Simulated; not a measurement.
# W4Zr2, a composed functional: a self-consistent calculation at fixed positions

Program: an electronic-structure code (development build), plane waves with its own PAW datasets. The cell matches entry 4031775 of the Crystallography Open Database, at 0.996 times its volume per atom.

## Input

Lengths are in Å, energies in eV and positions fractional. Keys for the starting density, mixing and convergence are left out.

```yaml
crystal:
  lattice:
    - [0.0, 3.8094111, 3.8094111]
    - [3.8094111, 0.0, 3.8094111]
    - [3.8094111, 3.8094111, 0.0]
  atoms:
    - { symbol: W, position: [0.625, 0.625, 0.625] }
    - { symbol: W, position: [0.125, 0.625, 0.625] }
    - { symbol: W, position: [0.625, 0.625, 0.125] }
    - { symbol: W, position: [0.625, 0.125, 0.625] }
    - { symbol: Zr, position: [0.0, 0.0, 0.0] }
    - { symbol: Zr, position: [0.25, 0.25, 0.25] }
kpoints:
  mp_grid: { grid: [4, 4, 4], shift: [0.0, 0.0, 0.0] }
magnetization:
  spin_polarized: false
scf:
  occupations: { method: fermi_dirac }
  lower_state_search: "off"
hamiltonian:
  pseudopotentials: { kind: paw }
  xc: { exchange: r2scan, correlation: pbesol }
basis:
  ecutwfc: 500
```

## Result

- Free energy: -50043.3619 eV per cell, -8340.5603 eV per atom (its zero depends on the PAW datasets)
- Energy extrapolated to zero smearing: -50043.3406 eV per cell
- Valence electrons: 80
- k-points at the start of the run: 8
- Spin: not polarised

Electrons near each atom are the smooth valence density's integral over a sphere (radii in Å: W 1.40, Zr 1.40). The spheres may overlap, only waves up to 11 Å⁻¹ are summed, and the values aren't ionic charges.

| Atom | Electrons |
|---|---|
| W 1 | 12.66 |
| W 2 | 12.66 |
| W 3 | 12.66 |
| W 4 | 12.66 |
| Zr 5 | 9.95 |
| Zr 6 | 9.95 |

Long-wave Fourier components of the smooth valence density, as its integral over the cell times exp(-iG·r), in electrons:

| h k l | d, Å | Re | Im |
|---|---|---|---|
| 0 1 0 | 4.399 | -6.08 | 6.08 |
| 1 0 0 | 4.399 | -6.08 | 6.08 |
| 0 0 1 | 4.399 | -6.08 | 6.08 |
| 1 1 1 | 4.399 | -6.08 | -6.08 |
| 0 1 -1 | 2.694 | 10.2 | 0.00 |
| 1 0 -1 | 2.694 | 10.2 | 0.00 |
| 1 2 1 | 2.694 | 10.2 | 0.00 |
| 1 -1 0 | 2.694 | 10.2 | 0.00 |
| 2 1 1 | 2.694 | 10.2 | 0.00 |
| 1 1 2 | 2.694 | 10.2 | 0.00 |
| 0 2 1 | 2.297 | 11.1 | 11.1 |
| 1 1 -1 | 2.297 | 11.1 | -11.1 |
| 1 2 0 | 2.297 | 11.1 | 11.1 |
| 1 -1 1 | 2.297 | 11.1 | -11.1 |

This state isn't known to be the ground state.
